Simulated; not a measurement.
# Pb4Ir4Co2Cl4, PBE: a self-consistent calculation at fixed positions

Program: an electronic-structure code (development build), plane waves with its own PAW datasets. The cell is a stack of two films. It was generated, and needn't be a real material.

## Input

Lengths are in Å, energies in eV and positions fractional. Keys for the starting density, mixing and convergence are left out.

```yaml
crystal:
  lattice:
    - [3.780631, 0.07761, -0.057134]
    - [-1.762481, 5.994798, 0.028114]
    - [-0.195481, -0.000942, 12.692589]
  atoms:
    - { symbol: Pb, position: [0.899809, 0.345032, 0.04959] }
    - { symbol: Pb, position: [0.546644, 0.629868, 0.302314] }
    - { symbol: Pb, position: [0.176562, 0.911681, 0.09539] }
    - { symbol: Pb, position: [0.801256, 0.177923, 0.349064] }
    - { symbol: Ir, position: [0.550028, 0.632431, 0.071436], spin: 1.0 }
    - { symbol: Ir, position: [0.152883, 0.882216, 0.325071], spin: 1.0 }
    - { symbol: Ir, position: [0.353084, 0.273813, 0.193252], spin: 1.0 }
    - { symbol: Ir, position: [0.993172, 0.531065, 0.457594], spin: 1.0 }
    - { symbol: Co, position: [0.697856, 0.442953, 0.591634], spin: 3.0 }
    - { symbol: Co, position: [0.230146, 0.558653, 0.789807], spin: 3.0 }
    - { symbol: Cl, position: [0.085296, 0.252901, 0.66715] }
    - { symbol: Cl, position: [0.650937, 0.352821, 0.879077] }
    - { symbol: Cl, position: [0.834911, 0.736567, 0.704073] }
    - { symbol: Cl, position: [0.393246, 0.841687, 0.916544] }
kpoints:
  mp_grid: { grid: [5, 3, 2], shift: [0.5, 0.0, 0.5] }
magnetization:
  spin_polarized: true
scf:
  occupations: { method: fermi_dirac, width: 0.072 }
hamiltonian:
  pseudopotentials: { kind: paw }
  xc: pbe
basis:
  ecutwfc: 420
```

## Result

- Free energy: -109929.6193 eV per cell, -7852.1157 eV per atom (its zero depends on the PAW datasets)
- Energy extrapolated to zero smearing: -109929.5547 eV per cell
- Valence electrons: 186
- k-points at the start of the run: 15
- Spin: collinear
- Total spin moment of the cell: about 4.8 μB

Electrons near each atom are the smooth valence density's integral over a sphere (radii in Å: Pb 1.40, Ir 1.40, Co 1.39, Cl 1.28). The spheres may overlap, only waves up to 11 Å⁻¹ are summed, and the values aren't ionic charges. The spin moments are the program's own, from other spheres that don't overlap.

| Atom | Electrons | Spin moment, μB |
|---|---|---|
| Pb 1 | 12.46 | 0.00 |
| Pb 2 | 12.57 | 0.00 |
| Pb 3 | 12.42 | 0.00 |
| Pb 4 | 12.35 | 0.00 |
| Ir 5 | 16.36 | -0.01 |
| Ir 6 | 16.39 | 0.04 |
| Ir 7 | 16.35 | 0.00 |
| Ir 8 | 16.25 | 0.35 |
| Co 9 | 17.01 | 1.78 |
| Co 10 | 16.36 | 2.07 |
| Cl 11 | 6.25 | 0.08 |
| Cl 12 | 6.35 | 0.05 |
| Cl 13 | 6.28 | 0.13 |
| Cl 14 | 6.32 | 0.03 |

Long-wave Fourier components of the smooth valence density, as its integral over the cell times exp(-iG·r), in electrons:

| h k l | d, Å | Re | Im |
|---|---|---|---|
| 0 0 1 | 12.688 | 4.46 | -31.3 |
| 0 0 2 | 6.344 | -9.39 | -5.35 |
| 0 1 0 | 6.030 | -45.2 | 4.09 |
| 0 1 1 | 5.448 | 8.08 | -17.8 |
| 0 1 -1 | 5.444 | 11.1 | 27.3 |
| 0 1 2 | 4.372 | -23.8 | 9.00 |
| 0 1 -2 | 4.369 | 3.20 | -11.6 |
| 0 0 3 | 4.229 | 14.4 | -19.5 |
| 1 0 0 | 3.648 | 3.02 | -4.74 |
| 1 -1 0 | 3.562 | -6.66 | -12.4 |
| 1 0 -1 | 3.533 | -12.7 | -21.9 |
| 1 0 1 | 3.479 | -23.8 | -12.2 |
| 0 1 3 | 3.464 | 34.5 | 13.3 |
| 0 1 -3 | 3.461 | 1.08 | 1.81 |

This state isn't known to be the ground state.
